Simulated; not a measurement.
# MnSbBa2O6, r2SCAN: a self-consistent calculation at fixed positions

Program: an electronic-structure code (development build), plane waves with its own PAW datasets. The cell is a known structure type with other elements put in, at an estimated volume. It was generated, and needn't be a real material.

## Input

Lengths are in Å, energies in eV and positions fractional. Keys for the starting density, mixing and convergence are left out.

```yaml
crystal:
  lattice:
    - [0.0, 3.94863192, 3.94863192]
    - [3.94863192, 0.0, 3.94863192]
    - [3.94863192, 3.94863192, 0.0]
  atoms:
    - { symbol: Mn, position: [0.0, 0.0, 0.0], spin: 4.0 }
    - { symbol: Sb, position: [0.5, 0.5, 0.5] }
    - { symbol: Ba, position: [0.25, 0.25, 0.25] }
    - { symbol: Ba, position: [0.75, 0.75, 0.75] }
    - { symbol: O, position: [0.750719748, 0.249280252, 0.249280252] }
    - { symbol: O, position: [0.249280252, 0.750719748, 0.750719748] }
    - { symbol: O, position: [0.249280252, 0.750719748, 0.249280252] }
    - { symbol: O, position: [0.750719748, 0.249280252, 0.750719748] }
    - { symbol: O, position: [0.249280252, 0.249280252, 0.750719748] }
    - { symbol: O, position: [0.750719748, 0.750719748, 0.249280252] }
kpoints:
  mp_grid: { grid: [4, 4, 4], shift: [0.0, 0.0, 0.0] }
magnetization:
  spin_polarized: true
scf:
  occupations: { method: fermi_dirac }
hamiltonian:
  pseudopotentials: { kind: paw }
  xc: r2scan
basis:
  ecutwfc: 500
```

## Result

- Free energy: -25751.9764 eV per cell, -2575.1976 eV per atom (its zero depends on the PAW datasets)
- Energy extrapolated to zero smearing: -25751.9566 eV per cell
- Valence electrons: 86
- k-points at the start of the run: 8
- Spin: collinear
- Total spin moment of the cell: about 4.0 μB

Electrons near each atom are the smooth valence density's integral over a sphere (radii in Å: Mn 1.40, Sb 1.40, Ba 1.40, O 0.95). The spheres may overlap, only waves up to 11 Å⁻¹ are summed, and the values aren't ionic charges. The spin moments are the program's own, from other spheres that don't overlap.

| Atom | Electrons | Spin moment, μB |
|---|---|---|
| Mn 1 | 15.13 | 3.29 |
| Sb 2 | 14.03 | 0.03 |
| Ba 3 | 7.48 | 0.00 |
| Ba 4 | 7.48 | 0.00 |
| O 5 | 5.81 | 0.03 |
| O 6 | 5.81 | 0.03 |
| O 7 | 5.81 | 0.03 |
| O 8 | 5.81 | 0.03 |
| O 9 | 5.81 | 0.03 |
| O 10 | 5.81 | 0.03 |

Long-wave Fourier components of the smooth valence density, as the integral over the cell of the density times exp(-iG·r), in electrons:

| h k l | d, Å | Re | Im |
|---|---|---|---|
| 0 1 0 | 4.559 | 1.19 | 0.00 |
| 1 0 0 | 4.559 | 1.19 | 0.00 |
| 1 1 1 | 4.559 | 1.19 | 0.00 |
| 0 0 1 | 4.559 | 1.19 | 0.00 |
| 0 1 1 | 3.949 | 22.1 | 0.00 |
| 1 0 1 | 3.949 | 22.1 | 0.00 |
| 1 1 0 | 3.949 | 22.1 | 0.00 |
| 1 1 2 | 2.792 | 15.2 | 0.00 |
| 1 2 1 | 2.792 | 15.2 | 0.00 |
| 1 -1 0 | 2.792 | 15.2 | 0.00 |
| 2 1 1 | 2.792 | 15.2 | 0.00 |
| 0 1 -1 | 2.792 | 15.2 | 0.00 |
| 1 0 -1 | 2.792 | 15.2 | 0.00 |
| 2 2 1 | 2.381 | 1.57 | 0.00 |

This state isn't known to be the ground state.
